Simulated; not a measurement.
# GaGe, LDA: a self-consistent calculation at fixed positions

Program: an electronic-structure code (development build), plane waves with its own PAW datasets. The cell is a known structure type with other elements put in, at an estimated volume. It was generated, and needn't be a real material.

## Input

Lengths are in Å, energies in eV and positions fractional. Keys for the starting density, mixing and convergence are left out.

```yaml
crystal:
  lattice:
    - [0.0, 2.760714, 2.760714]
    - [2.760714, 0.0, 2.760714]
    - [2.760714, 2.760714, 0.0]
  atoms:
    - { symbol: Ga, position: [0.0, 0.0, 0.0] }
    - { symbol: Ge, position: [0.25, 0.25, 0.25] }
kpoints:
  mp_grid: { grid: [6, 6, 6], shift: [0.0, 0.0, 0.0] }
magnetization:
  spin_polarized: false
scf:
  occupations: { method: fermi_dirac, width: 0.0589 }
  lower_state_search: "off"
hamiltonian:
  pseudopotentials: { kind: paw }
  xc: lda
basis:
  ecutwfc: 420
```

## Result

- Free energy: -7922.3344 eV per cell, -3961.1672 eV per atom (its zero depends on the PAW datasets)
- Energy extrapolated to zero smearing: -7922.3261 eV per cell
- Valence electrons: 27
- k-points at the start of the run: 16
- Spin: not polarised

Electrons near each atom are the smooth valence density's integral over a sphere (radii in Å: Ga 1.40, Ge 1.40). The spheres may overlap, only waves up to 11 Å⁻¹ are summed, and the values aren't ionic charges.

| Atom | Electrons |
|---|---|
| Ga 1 | 12.30 |
| Ge 2 | 13.11 |

Long-wave Fourier components of the smooth valence density, as its integral over the cell times exp(-iG·r), in electrons:

| h k l | d, Å | Re | Im |
|---|---|---|---|
| 0 0 1 | 3.188 | 9.38 | -10.0 |
| 0 1 0 | 3.188 | 9.38 | -10.0 |
| 1 0 0 | 3.188 | 9.38 | -10.0 |
| 1 1 1 | 3.188 | 9.38 | 10.0 |
| 0 1 1 | 2.761 | -0.54 | 0.00 |
| 1 0 1 | 2.761 | -0.54 | 0.00 |
| 1 1 0 | 2.761 | -0.54 | 0.00 |
| 0 1 -1 | 1.952 | 13.9 | 0.00 |
| 1 0 -1 | 1.952 | 13.9 | 0.00 |
| 1 1 2 | 1.952 | 13.9 | 0.00 |
| 1 -1 0 | 1.952 | 13.9 | 0.00 |
| 1 2 1 | 1.952 | 13.9 | 0.00 |
| 2 1 1 | 1.952 | 13.9 | 0.00 |
| 0 1 2 | 1.665 | 5.88 | 6.18 |

This state isn't known to be the ground state.
